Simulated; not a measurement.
# KCd4P3, a composed functional: a self-consistent calculation at fixed positions

Program: an electronic-structure code (development build), plane waves with its own PAW datasets. The cell is disordered. It was generated, and needn't be a real material.

## Input

Lengths are in Å, energies in eV and positions fractional. Keys for the starting density, mixing and convergence are left out.

```yaml
crystal:
  lattice:
    - [7.245487, -1.120159, -0.339463]
    - [0.257614, 5.095114, 0.595868]
    - [-1.169231, -0.262102, 5.899348]
  atoms:
    - { symbol: K, position: [0.797752, 0.189649, 0.437528] }
    - { symbol: Cd, position: [0.276929, 0.821562, 0.310808] }
    - { symbol: Cd, position: [0.964963, 0.619866, 0.90841] }
    - { symbol: Cd, position: [0.585055, 0.679435, 0.080859] }
    - { symbol: Cd, position: [0.197795, 0.164974, 0.875783] }
    - { symbol: P, position: [0.588955, 0.193626, 0.879308] }
    - { symbol: P, position: [0.323031, 0.316723, 0.478069] }
    - { symbol: P, position: [0.605214, 0.650434, 0.618832] }
kpoints:
  mp_grid: { grid: [3, 4, 3], shift: [0.0, 0.0, 0.0] }
magnetization:
  spin_polarized: false
scf:
  occupations: { method: fermi_dirac }
  lower_state_search: "off"
hamiltonian:
  pseudopotentials: { kind: paw }
  xc: { exchange: r2scan, correlation: pbe }
basis:
  ecutwfc: 500
```

## Result

- Free energy: -36889.0301 eV per cell, -4611.1288 eV per atom (its zero depends on the PAW datasets)
- Energy extrapolated to zero smearing: -36888.9628 eV per cell
- Valence electrons: 104
- k-points at the start of the run: 19
- Spin: not polarised

Electrons near each atom are the smooth valence density's integral over a sphere (radii in Å: K 1.40, Cd 1.40, P 1.39). The spheres may overlap, only waves up to 11 Å⁻¹ are summed, and the values aren't ionic charges.

| Atom | Electrons |
|---|---|
| K 1 | 7.86 |
| Cd 2 | 18.63 |
| Cd 3 | 18.60 |
| Cd 4 | 18.62 |
| Cd 5 | 18.62 |
| P 6 | 4.17 |
| P 7 | 4.21 |
| P 8 | 4.24 |

Long-wave Fourier components of the smooth valence density, as its integral over the cell times exp(-iG·r), in electrons:

| h k l | d, Å | Re | Im |
|---|---|---|---|
| 1 0 0 | 7.109 | -1.47 | -13.6 |
| 0 0 1 | 5.854 | 25.7 | -1.02 |
| 1 0 -1 | 5.121 | 8.41 | -16.1 |
| 0 1 0 | 5.103 | -3.30 | 17.6 |
| 1 -1 0 | 4.348 | 3.08 | -9.14 |
| 1 0 1 | 4.089 | 2.95 | 19.4 |
| 1 1 0 | 3.969 | -7.56 | -26.0 |
| 0 1 1 | 3.920 | 9.92 | 5.91 |
| 1 -1 -1 | 3.814 | 7.07 | -24.0 |
| 0 1 -1 | 3.778 | -32.0 | 15.1 |
| 2 0 0 | 3.554 | -9.80 | -10.3 |
| 1 1 -1 | 3.444 | -15.4 | 15.6 |
| 2 0 -1 | 3.397 | 14.6 | -29.9 |
| 1 -1 1 | 3.237 | 27.9 | 5.90 |

This state isn't known to be the ground state.
